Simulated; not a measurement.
# Br4Rb2N2Pd, r2SCAN: a self-consistent calculation at fixed positions

Program: an electronic-structure code (development build), plane waves with its own PAW datasets. The cell is a known structure type with other elements put in, then strained and with its atoms displaced. It was generated, and needn't be a real material.

## Input

Lengths are in Å, energies in eV and positions fractional. Keys for the starting density, mixing and convergence are left out.

```yaml
crystal:
  lattice:
    - [-3.920475, 3.94005, 4.21507]
    - [3.938215, -3.934791, 4.226704]
    - [3.936472, 3.950788, -4.210168]
  atoms:
    - { symbol: Br, position: [0.198204, 0.19695, 0.401174] }
    - { symbol: Br, position: [0.20094, 0.789457, 0.981517] }
    - { symbol: Br, position: [0.792937, 0.801062, 0.602464] }
    - { symbol: Br, position: [0.803605, 0.190975, 0.995793] }
    - { symbol: Rb, position: [0.236123, 0.750098, 0.503422] }
    - { symbol: Rb, position: [0.733829, 0.227149, 0.48622] }
    - { symbol: "N", position: [0.339919, 0.331384, 0.985178] }
    - { symbol: "N", position: [0.655614, 0.654581, 0.992515] }
    - { symbol: Pd, position: [0.000161, 0.016585, 2.2e-05] }
kpoints:
  mp_grid: { grid: [3, 3, 3], shift: [0.0, 0.0, 0.0] }
magnetization:
  spin_polarized: false
scf:
  occupations: { method: fermi_dirac }
  lower_state_search: "off"
hamiltonian:
  pseudopotentials: { kind: paw }
  xc: r2scan
basis:
  ecutwfc: 500
```

## Result

- Free energy: -25476.0707 eV per cell, -2830.6745 eV per atom (its zero depends on the PAW datasets)
- Energy extrapolated to zero smearing: -25475.8824 eV per cell
- Valence electrons: 74
- k-points at the start of the run: 14
- Spin: not polarised

Electrons near each atom are the smooth valence density's integral over a sphere (radii in Å: Br 1.40, Rb 1.40, N 1.02, Pd 1.40). The spheres may overlap, only waves up to 11 Å⁻¹ are summed, and the values aren't ionic charges.

| Atom | Electrons |
|---|---|
| Br 1 | 6.27 |
| Br 2 | 6.17 |
| Br 3 | 6.30 |
| Br 4 | 6.56 |
| Rb 5 | 7.45 |
| Rb 6 | 7.45 |
| N 7 | 4.06 |
| N 8 | 4.06 |
| Pd 9 | 18.03 |

Long-wave Fourier components of the smooth valence density, as its integral over the cell times exp(-iG·r), in electrons:

| h k l | d, Å | Re | Im |
|---|---|---|---|
| 0 1 0 | 5.770 | 18.8 | -1.50 |
| 1 0 0 | 5.768 | 17.4 | -0.09 |
| 0 1 -1 | 5.761 | 17.6 | -1.45 |
| 1 0 -1 | 5.746 | 16.6 | 0.08 |
| 0 0 1 | 5.585 | 12.9 | 1.05 |
| 1 -1 0 | 5.563 | 12.8 | 1.92 |
| 1 1 -1 | 4.221 | 17.3 | -2.80 |
| 1 -1 1 | 3.945 | 18.7 | 2.27 |
| 1 -1 -1 | 3.937 | 18.5 | 1.33 |
| 1 1 0 | 3.374 | 20.2 | 0.22 |
| 0 2 -1 | 3.366 | 20.2 | -1.73 |
| 1 1 -2 | 3.361 | 20.5 | -1.08 |
| 2 0 -1 | 3.359 | 20.4 | 2.63 |
| 1 0 1 | 3.263 | 6.25 | -0.20 |

This state isn't known to be the ground state.
